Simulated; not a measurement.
# Sc2Fe2O6, r2SCAN: a self-consistent calculation at fixed positions

Program: an electronic-structure code (development build), plane waves with its own PAW datasets. The cell is strained, with displaced atoms. It was generated, and needn't be a real material.

## Input

Lengths are in Å, energies in eV and positions fractional. Keys for the starting density, mixing and convergence are left out.

```yaml
crystal:
  lattice:
    - [2.628724, 4.593756, 0.002495]
    - [-2.653833, 4.608252, -0.010531]
    - [0.020014, -3.07148, 4.732414]
  atoms:
    - { symbol: Sc, position: [0.227754, 0.226554, 0.646486] }
    - { symbol: Sc, position: [0.70305, 0.741658, 0.127421] }
    - { symbol: Fe, position: [0.944689, 0.019785, 0.94212] }
    - { symbol: Fe, position: [0.485639, 0.468282, 0.464408] }
    - { symbol: O, position: [0.132325, 0.38616, 0.344983] }
    - { symbol: O, position: [0.818198, 0.084915, 0.328479] }
    - { symbol: O, position: [0.386673, 0.80072, 0.352649] }
    - { symbol: O, position: [0.307168, 0.858961, 0.807462] }
    - { symbol: O, position: [0.860509, 0.595773, 0.810636] }
    - { symbol: O, position: [0.601947, 0.302606, 0.834957] }
kpoints:
  mp_grid: { grid: [4, 4, 4], shift: [0.0, 0.0, 0.0] }
magnetization:
  spin_polarized: false
scf:
  occupations: { method: fermi_dirac }
  lower_state_search: "off"
hamiltonian:
  pseudopotentials: { kind: paw }
  xc: r2scan
basis:
  ecutwfc: 500
```

## Result

- Free energy: -16668.8525 eV per cell, -1666.8853 eV per atom (its zero depends on the PAW datasets)
- Energy extrapolated to zero smearing: -16668.7019 eV per cell
- Valence electrons: 90
- k-points at the start of the run: 36
- Spin: not polarised

Electrons near each atom are the smooth valence density's integral over a sphere (radii in Å: Sc 1.40, Fe 1.40, O 0.95). The spheres may overlap, only waves up to 11 Å⁻¹ are summed, and the values aren't ionic charges.

| Atom | Electrons |
|---|---|
| Sc 1 | 10.13 |
| Sc 2 | 10.20 |
| Fe 3 | 15.86 |
| Fe 4 | 16.00 |
| O 5 | 5.71 |
| O 6 | 5.73 |
| O 7 | 5.65 |
| O 8 | 5.67 |
| O 9 | 5.70 |
| O 10 | 5.82 |

Long-wave Fourier components of the smooth valence density, as the integral over the cell of the density times exp(-iG·r), in electrons:

| h k l | d, Å | Re | Im |
|---|---|---|---|
| 0 0 1 | 4.730 | -2.01 | 3.63 |
| 1 1 -1 | 4.379 | -1.94 | -2.40 |
| 0 1 0 | 4.362 | 0.44 | -3.15 |
| 1 0 0 | 4.355 | -2.89 | 2.77 |
| 0 1 -1 | 3.864 | 13.0 | 6.80 |
| 1 1 0 | 3.857 | 13.2 | -2.40 |
| 1 0 -1 | 3.836 | 13.4 | 12.2 |
| 1 1 -2 | 2.812 | 21.9 | -17.9 |
| 1 0 1 | 2.807 | 20.8 | 19.5 |
| 0 1 1 | 2.800 | 23.9 | 12.2 |
| 1 2 -1 | 2.659 | 20.5 | -6.36 |
| 2 1 -1 | 2.646 | 19.6 | -1.32 |
| 1 -1 0 | 2.641 | 21.3 | 5.94 |
| 0 1 -2 | 2.420 | -3.72 | -3.88 |

This state isn't known to be the ground state. Spin polarisation was switched off, and a magnetic state may lie much lower.
